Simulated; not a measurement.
# S4GeHgCu2, PBE: a self-consistent calculation at fixed positions

Program: an electronic-structure code (development build), plane waves with its own PAW datasets. The cell is strained, with displaced atoms. It was generated, and needn't be a real material.

## Input

Lengths are in Å, energies in eV and positions fractional. Keys for the starting density, mixing and convergence are left out.

```yaml
crystal:
  lattice:
    - [-0.012025, 5.598158, 0.041266]
    - [5.600279, -0.012025, 0.008799]
    - [2.785675, 2.753427, -5.333731]
  atoms:
    - { symbol: S, position: [0.457517, 0.420855, 0.70651] }
    - { symbol: S, position: [0.572084, 0.106126, 0.308809] }
    - { symbol: S, position: [0.864162, 0.87131, 0.736701] }
    - { symbol: S, position: [0.160867, 0.594266, 0.256686] }
    - { symbol: Ge, position: [0.478155, 0.462191, 0.032918] }
    - { symbol: Hg, position: [0.03702, 0.024255, 0.955293] }
    - { symbol: Cu, position: [0.743751, 0.2774, 0.472149] }
    - { symbol: Cu, position: [0.249389, 0.763574, 0.483791] }
kpoints:
  mp_grid: { grid: [4, 4, 4], shift: [0.0, 0.0, 0.0] }
magnetization:
  spin_polarized: true
  magnetic_field: 33.61
scf:
  occupations: { method: fermi_dirac, width: 0.1499 }
hamiltonian:
  pseudopotentials: { kind: paw }
  xc: pbe
basis:
  ecutwfc: 420
```

## Result

- Free energy: -34968.6549 eV per cell, -4371.0819 eV per atom (its zero depends on the PAW datasets)
- Energy extrapolated to zero smearing: -34968.6299 eV per cell
- Valence electrons: 96
- k-points at the start of the run: 36
- Spin: collinear, with every site's spin moment under 0.01 μB

Electrons near each atom are the smooth valence density's integral over a sphere (radii in Å: S 1.32, Ge 1.40, Hg 1.40, Cu 1.40). The spheres may overlap, only waves up to 11 Å⁻¹ are summed, and the values aren't ionic charges.

| Atom | Electrons |
|---|---|
| S 1 | 5.42 |
| S 2 | 5.49 |
| S 3 | 5.32 |
| S 4 | 5.47 |
| Ge 5 | 13.09 |
| Hg 6 | 18.53 |
| Cu 7 | 18.81 |
| Cu 8 | 18.70 |

Long-wave Fourier components of the smooth valence density, as its integral over the cell times exp(-iG·r), in electrons:

| h k l | d, Å | Re | Im |
|---|---|---|---|
| 0 0 1 | 5.358 | -9.60 | -2.37 |
| 1 0 0 | 4.992 | 0.80 | -5.07 |
| 0 1 0 | 4.970 | 2.41 | -4.25 |
| 0 1 1 | 4.957 | 3.28 | 2.71 |
| 1 0 1 | 4.932 | 4.66 | 1.60 |
| 1 -1 0 | 3.968 | -5.78 | -7.07 |
| 1 1 1 | 3.950 | -6.04 | 0.53 |
| 1 -1 -1 | 3.201 | 51.0 | -13.8 |
| 1 1 0 | 3.199 | 51.8 | 5.89 |
| 1 -1 1 | 3.176 | 51.9 | 19.2 |
| 1 1 2 | 3.161 | 50.8 | -4.14 |
| 1 0 -1 | 3.032 | 5.21 | -9.74 |
| 0 1 -1 | 3.016 | 5.53 | -9.10 |
| 0 1 2 | 3.007 | 4.44 | 7.84 |

This state isn't known to be the ground state.
